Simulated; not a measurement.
# PtCoF6, PBE +U: a self-consistent calculation at fixed positions

Program: an electronic-structure code (development build), plane waves with its own PAW datasets. The cell is strained, with displaced atoms. It was generated, and needn't be a real material.

## Input

Lengths are in Å, energies in eV and positions fractional. Keys for the starting density, mixing and convergence are left out.

```yaml
crystal:
  lattice:
    - [4.902697, 0.229789, 0.057395]
    - [-2.252346, 4.130886, -0.104246]
    - [-0.079827, -2.910832, 4.91847]
  atoms:
    - { symbol: Pt, position: [0.008123, 0.012163, 0.997476] }
    - { symbol: Co, position: [0.496997, 0.011721, 0.490291] }
    - { symbol: F, position: [0.240808, 0.873551, 0.709838] }
    - { symbol: F, position: [0.898441, 0.204333, 0.801418] }
    - { symbol: F, position: [0.59095, 0.497401, 0.747282] }
    - { symbol: F, position: [0.785232, 0.096107, 0.242932] }
    - { symbol: F, position: [0.157579, 0.940508, 0.250736] }
    - { symbol: F, position: [0.395607, 0.449555, 0.21715] }
kpoints:
  mp_grid: { grid: [4, 5, 4], shift: [0.5, 0.5, 0.5] }
magnetization:
  spin_polarized: true
scf:
  occupations: { method: fermi_dirac }
hamiltonian:
  pseudopotentials: { kind: paw }
  xc: pbe
  hubbard:
    projectors: all-electron-ortho-atomic
    sites: [{ species: Co, l: d, u_eff: 6.41 }]
basis:
  ecutwfc: 420
```

## Result

- Free energy: -22492.2828 eV per cell, -2811.5354 eV per atom (its zero depends on the PAW datasets)
- Energy extrapolated to zero smearing: -22492.2828 eV per cell
- Valence electrons: 77
- k-points at the start of the run: 40
- Spin: collinear
- Total spin moment of the cell: about 3.0 μB

Electrons near each atom are the smooth valence density's integral over a sphere (radii in Å: Pt 1.40, Co 1.39, F 0.96). The spheres may overlap, only waves up to 11 Å⁻¹ are summed, and the values aren't ionic charges. The spin moments are the program's own, from other spheres that don't overlap.

| Atom | Electrons | Spin moment, μB |
|---|---|---|
| Pt 1 | 17.87 | 0.03 |
| Co 2 | 16.56 | 2.55 |
| F 3 | 6.72 | 0.03 |
| F 4 | 6.74 | 0.02 |
| F 5 | 6.71 | 0.03 |
| F 6 | 6.82 | 0.01 |
| F 7 | 6.84 | 0.01 |
| F 8 | 6.75 | 0.02 |

Eigenvalues of the Hubbard occupation matrices (spin up; spin down):

- Co 2 3d: 0.99 0.99 1.00 1.00 1.00; 0.03 0.07 0.08 0.99 1.00

Long-wave Fourier components of the smooth valence density, as the integral over the cell of the density times exp(-iG·r), in electrons:

| h k l | d, Å | Re | Im |
|---|---|---|---|
| 0 0 1 | 4.865 | 1.55 | -0.95 |
| 1 0 0 | 4.230 | -0.75 | -3.03 |
| 0 1 -1 | 4.102 | -0.51 | 2.54 |
| 1 -1 0 | 3.881 | 2.62 | -1.43 |
| 1 0 -1 | 3.771 | 30.1 | 0.84 |
| 1 -1 1 | 3.612 | 30.4 | 0.82 |
| 0 1 0 | 3.604 | 29.9 | -6.49 |
| 1 0 1 | 2.818 | 19.3 | 2.37 |
| 0 1 -2 | 2.813 | 13.9 | -1.01 |
| 1 -1 -1 | 2.666 | 18.8 | 8.11 |
| 1 1 -1 | 2.548 | 8.20 | -2.87 |
| 2 -1 0 | 2.443 | -0.70 | 2.87 |
| 0 0 2 | 2.432 | -7.06 | -0.31 |
| 1 0 -2 | 2.430 | 2.68 | -1.98 |

This state isn't known to be the ground state.
